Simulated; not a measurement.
# Ru2As4, r2SCAN: a self-consistent calculation at fixed positions

Program: an electronic-structure code (development build), plane waves with its own PAW datasets. The cell matches entry 9009914 of the Crystallography Open Database, at 1.005 times its volume per atom.

## Input

Lengths are in Å, energies in eV and positions fractional. Keys for the starting density, mixing and convergence are left out.

```yaml
crystal:
  lattice:
    - [5.43714815, 0.0, 0.0]
    - [0.0, 6.19393539, 0.0]
    - [0.0, 0.0, 2.97355778]
  atoms:
    - { symbol: Ru, position: [0.0, 0.0, 0.0] }
    - { symbol: Ru, position: [0.5, 0.5, 0.5] }
    - { symbol: As, position: [0.17, 0.3666, 0.0] }
    - { symbol: As, position: [0.83, 0.6334, 0.0] }
    - { symbol: As, position: [0.67, 0.1334, 0.5] }
    - { symbol: As, position: [0.33, 0.8666, 0.5] }
kpoints:
  mp_grid: { grid: [4, 3, 6], shift: [0.5, 0.0, 0.5] }
magnetization:
  spin_polarized: false
scf:
  occupations: { method: fermi_dirac }
  lower_state_search: "off"
hamiltonian:
  pseudopotentials: { kind: paw }
  xc: r2scan
basis:
  ecutwfc: 500
```

## Result

- Free energy: -31242.4467 eV per cell, -5207.0744 eV per atom (its zero depends on the PAW datasets)
- Energy extrapolated to zero smearing: -31242.4450 eV per cell
- Valence electrons: 92
- k-points at the start of the run: 12
- Spin: not polarised

Electrons near each atom are the smooth valence density's integral over a sphere (radii in Å: Ru 1.40, As 1.40). The spheres may overlap, only waves up to 11 Å⁻¹ are summed, and the values aren't ionic charges.

| Atom | Electrons |
|---|---|
| Ru 1 | 15.49 |
| Ru 2 | 15.49 |
| As 3 | 14.31 |
| As 4 | 14.31 |
| As 5 | 14.31 |
| As 6 | 14.31 |

Long-wave Fourier components of the smooth valence density, as its integral over the cell times exp(-iG·r), in electrons:

| h k l | d, Å | Re | Im |
|---|---|---|---|
| 1 1 0 | 4.086 | 8.89 | 0.00 |
| 1 -1 0 | 4.086 | 8.89 | 0.00 |
| 0 2 0 | 3.097 | 15.5 | 0.00 |
| 2 0 0 | 2.719 | -2.61 | 0.00 |
| 1 2 0 | 2.691 | 32.2 | 0.00 |
| 1 -2 0 | 2.691 | -32.2 | 0.00 |
| 0 1 1 | 2.681 | -7.51 | 0.00 |
| 0 1 -1 | 2.681 | -7.51 | 0.00 |
| 1 0 1 | 2.609 | 34.5 | 0.00 |
| 1 0 -1 | 2.609 | 34.5 | 0.00 |
| 2 1 0 | 2.489 | -22.0 | 0.00 |
| 2 -1 0 | 2.489 | 22.0 | 0.00 |
| 1 1 1 | 2.404 | -22.2 | 0.00 |
| 1 1 -1 | 2.404 | -22.2 | 0.00 |

This state isn't known to be the ground state.
